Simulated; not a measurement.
# CoC2N2S2Fe, a composed functional: a self-consistent calculation at fixed positions

Program: an electronic-structure code (development build), plane waves with its own PAW datasets. The cell is a crystal's, with a point defect. It was generated, and needn't be a real material.

## Input

Lengths are in Å, energies in eV and positions fractional. Keys for the starting density, mixing and convergence are left out.

```yaml
crystal:
  lattice:
    - [-0.056913, 3.925265, 0.052563]
    - [5.748334, -2.043576, 0.087557]
    - [1.692061, -0.109442, -6.24163]
  atoms:
    - { symbol: Co, position: [0.004932, 0.996927, 0.00159] }
    - { symbol: C, position: [0.769505, 0.532598, 0.783733] }
    - { symbol: C, position: [0.239136, 0.470029, 0.219523] }
    - { symbol: "N", position: [0.862926, 0.723166, 0.827497] }
    - { symbol: "N", position: [0.145503, 0.275102, 0.177319] }
    - { symbol: S, position: [0.616418, 0.235825, 0.732619] }
    - { symbol: S, position: [0.381822, 0.758325, 0.266727] }
    - { symbol: Fe, position: [0.43928, 0.847479, 0.622402] }
kpoints:
  mp_grid: { grid: [5, 3, 3], shift: [0.5, 0.5, 0.0] }
magnetization:
  spin_polarized: false
scf:
  occupations: { method: fermi_dirac }
  lower_state_search: "off"
hamiltonian:
  pseudopotentials: { kind: paw }
  xc:
    exchange: { pbe: { weight: 1.0, kappa: 0.757, mu: 0.1945 } }
    correlation: pbesol
total_charge: 1
basis:
  ecutwfc: 420
```

## Result

- Free energy: -12660.2516 eV per cell, -1582.5315 eV per atom (its zero depends on the PAW datasets)
- Energy extrapolated to zero smearing: -12660.0153 eV per cell
- Valence electrons: 62
- k-points at the start of the run: 23
- Spin: not polarised

Electrons near each atom are the smooth valence density's integral over a sphere (radii in Å: Co 1.39, C 1.06, N 1.02, S 1.32, Fe 1.40). The spheres may overlap, only waves up to 11 Å⁻¹ are summed, and the values aren't ionic charges.

| Atom | Electrons |
|---|---|
| Co 1 | 16.01 |
| C 2 | 4.51 |
| C 3 | 4.50 |
| N 4 | 5.25 |
| N 5 | 5.12 |
| S 6 | 5.26 |
| S 7 | 5.35 |
| Fe 8 | 14.98 |

Long-wave Fourier components of the smooth valence density, as its integral over the cell times exp(-iG·r), in electrons:

| h k l | d, Å | Re | Im |
|---|---|---|---|
| 0 0 1 | 6.272 | 9.64 | 9.78 |
| 0 1 0 | 5.550 | 16.2 | 11.8 |
| 0 1 1 | 4.768 | -0.72 | -2.12 |
| 0 1 -1 | 3.732 | 15.0 | -12.0 |
| 1 -1 0 | 3.723 | 3.86 | 6.07 |
| 1 0 0 | 3.675 | 2.36 | -5.24 |
| 1 -1 -1 | 3.364 | 14.1 | 1.89 |
| 1 0 1 | 3.248 | 13.3 | -4.75 |
| 0 0 2 | 3.136 | -0.31 | -11.7 |
| 1 0 -1 | 3.098 | 32.4 | 10.2 |
| 0 1 2 | 3.066 | 19.6 | -6.25 |
| 1 -1 1 | 3.061 | 30.0 | -12.5 |
| 0 2 1 | 2.800 | 10.3 | -9.57 |
| 0 2 0 | 2.775 | 1.50 | 10.5 |

This state isn't known to be the ground state.
